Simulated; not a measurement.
# F4Sr2Zr, PBE: a self-consistent calculation at fixed positions

Program: an electronic-structure code (development build), plane waves with its own PAW datasets. The cell is a known structure type with other elements put in, then strained and with its atoms displaced. It was generated, and needn't be a real material.

## Input

Lengths are in Å, energies in eV and positions fractional. Keys for the starting density, mixing and convergence are left out.

```yaml
crystal:
  lattice:
    - [-0.033184, 4.269619, 0.105428]
    - [4.227804, -0.033184, 0.01484]
    - [2.073332, 1.94787, -6.799761]
  atoms:
    - { symbol: F, position: [0.163261, 0.182189, 0.651227] }
    - { symbol: F, position: [0.82215, 0.82395, 0.347537] }
    - { symbol: Sr, position: [0.339662, 0.358695, 0.294483] }
    - { symbol: Sr, position: [0.624366, 0.648215, 0.69955] }
    - { symbol: Zr, position: [0.004628, 0.997293, 0.003768] }
    - { symbol: F, position: [0.509105, 0.990446, 0.007635] }
    - { symbol: F, position: [0.997298, 0.494386, 0.999719] }
kpoints:
  mp_grid: { grid: [4, 5, 3], shift: [0.0, 0.5, 0.5] }
magnetization:
  spin_polarized: false
scf:
  occupations: { method: fermi_dirac, width: 0.0745 }
  lower_state_search: "off"
hamiltonian:
  pseudopotentials: { kind: paw }
  xc: pbe
basis:
  ecutwfc: 420
```

## Result

- Free energy: -14510.3986 eV per cell, -2072.9141 eV per atom (its zero depends on the PAW datasets)
- Energy extrapolated to zero smearing: -14510.3293 eV per cell
- Valence electrons: 60
- k-points at the start of the run: 31
- Spin: not polarised

Electrons near each atom are the smooth valence density's integral over a sphere (radii in Å: F 0.96, Sr 1.40, Zr 1.40). The spheres may overlap, only waves up to 11 Å⁻¹ are summed, and the values aren't ionic charges.

| Atom | Electrons |
|---|---|
| F 1 | 6.67 |
| F 2 | 6.67 |
| Sr 3 | 8.05 |
| Sr 4 | 8.03 |
| Zr 5 | 10.42 |
| F 6 | 6.75 |
| F 7 | 6.76 |

Long-wave Fourier components of the smooth valence density, as its integral over the cell times exp(-iG·r), in electrons:

| h k l | d, Å | Re | Im |
|---|---|---|---|
| 0 0 1 | 6.854 | 10.9 | -0.68 |
| 1 0 0 | 4.131 | 6.24 | -0.42 |
| 0 1 0 | 4.048 | 5.73 | 0.34 |
| 0 1 1 | 4.031 | 6.90 | -0.26 |
| 1 0 1 | 4.017 | 6.47 | -0.33 |
| 0 0 2 | 3.427 | 5.67 | -1.23 |
| 1 0 -1 | 3.198 | 4.52 | 0.49 |
| 0 1 -1 | 3.115 | 4.27 | 0.56 |
| 0 1 2 | 3.091 | 4.26 | -0.34 |
| 1 0 2 | 3.043 | 4.10 | 1.24 |
| 1 -1 0 | 3.027 | 15.4 | 2.42 |
| 1 1 1 | 2.979 | 15.1 | 1.07 |
| 1 -1 -1 | 2.800 | -12.8 | -0.28 |
| 1 1 0 | 2.773 | -13.0 | -0.69 |

This state isn't known to be the ground state.
